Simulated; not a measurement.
# Zr, PBEsol: a self-consistent calculation at fixed positions

Program: an electronic-structure code (development build), plane waves with its own PAW datasets. The system is an isolated atom, molecule or cluster in a periodic box.

## Input

Lengths are in Å, energies in eV and positions fractional. Keys for the starting density, mixing and convergence are left out.

```yaml
crystal:
  lattice:
    - [8.997039, 0.0, 0.0]
    - [0.0, 8.997039, 0.0]
    - [0.0, 0.0, 8.997039]
  atoms:
    - { symbol: Zr, position: [0.5, 0.5, 0.5], spin: 2.0 }
kpoints:
  mp_grid: { grid: [1, 1, 1], shift: [0.0, 0.0, 0.0] }
magnetization:
  spin_polarized: true
scf:
  occupations: { method: fermi_dirac, width: 0.0149 }
hamiltonian:
  pseudopotentials: { kind: paw }
  xc: pbesol
basis:
  ecutwfc: 420
```

## Result

- Free energy: -4121.8890 eV per cell, -4121.8890 eV per atom (its zero depends on the PAW datasets)
- Energy extrapolated to zero smearing: -4121.8890 eV per cell
- Valence electrons: 12
- k-points at the start of the run: 1 (the crystal's symmetry wasn't imposed)
- Spin: collinear
- Total spin moment of the cell: about 4.0 μB

Electrons near each atom are the smooth valence density's integral over a sphere (radii in Å: Zr 1.40). The spheres may overlap, only waves up to 11 Å⁻¹ are summed, and the values aren't ionic charges. The spin moments are the program's own, from other spheres that don't overlap.

| Atom | Electrons | Spin moment, μB |
|---|---|---|
| Zr 1 | 9.97 | 3.96 |

Long-wave Fourier components of the smooth valence density, as its integral over the cell times exp(-iG·r), in electrons:

| h k l | d, Å | Re | Im |
|---|---|---|---|
| 0 0 1 | 8.997 | -10.8 | 0.00 |
| 0 1 0 | 8.997 | -10.8 | 0.00 |
| 1 0 0 | 8.997 | -10.8 | 0.00 |
| 0 1 1 | 6.362 | 9.89 | 0.00 |
| 0 1 -1 | 6.362 | 9.91 | 0.00 |
| 1 0 1 | 6.362 | 9.89 | 0.00 |
| 1 0 -1 | 6.362 | 9.91 | 0.00 |
| 1 1 0 | 6.362 | 9.89 | 0.00 |
| 1 -1 0 | 6.362 | 9.91 | 0.00 |
| 1 1 1 | 5.194 | -9.14 | 0.00 |
| 1 1 -1 | 5.194 | -9.08 | 0.00 |
| 1 -1 1 | 5.194 | -9.08 | 0.00 |
| 1 -1 -1 | 5.194 | -9.08 | 0.00 |
| 0 0 2 | 4.498 | 8.48 | 0.00 |

This state isn't known to be the ground state.
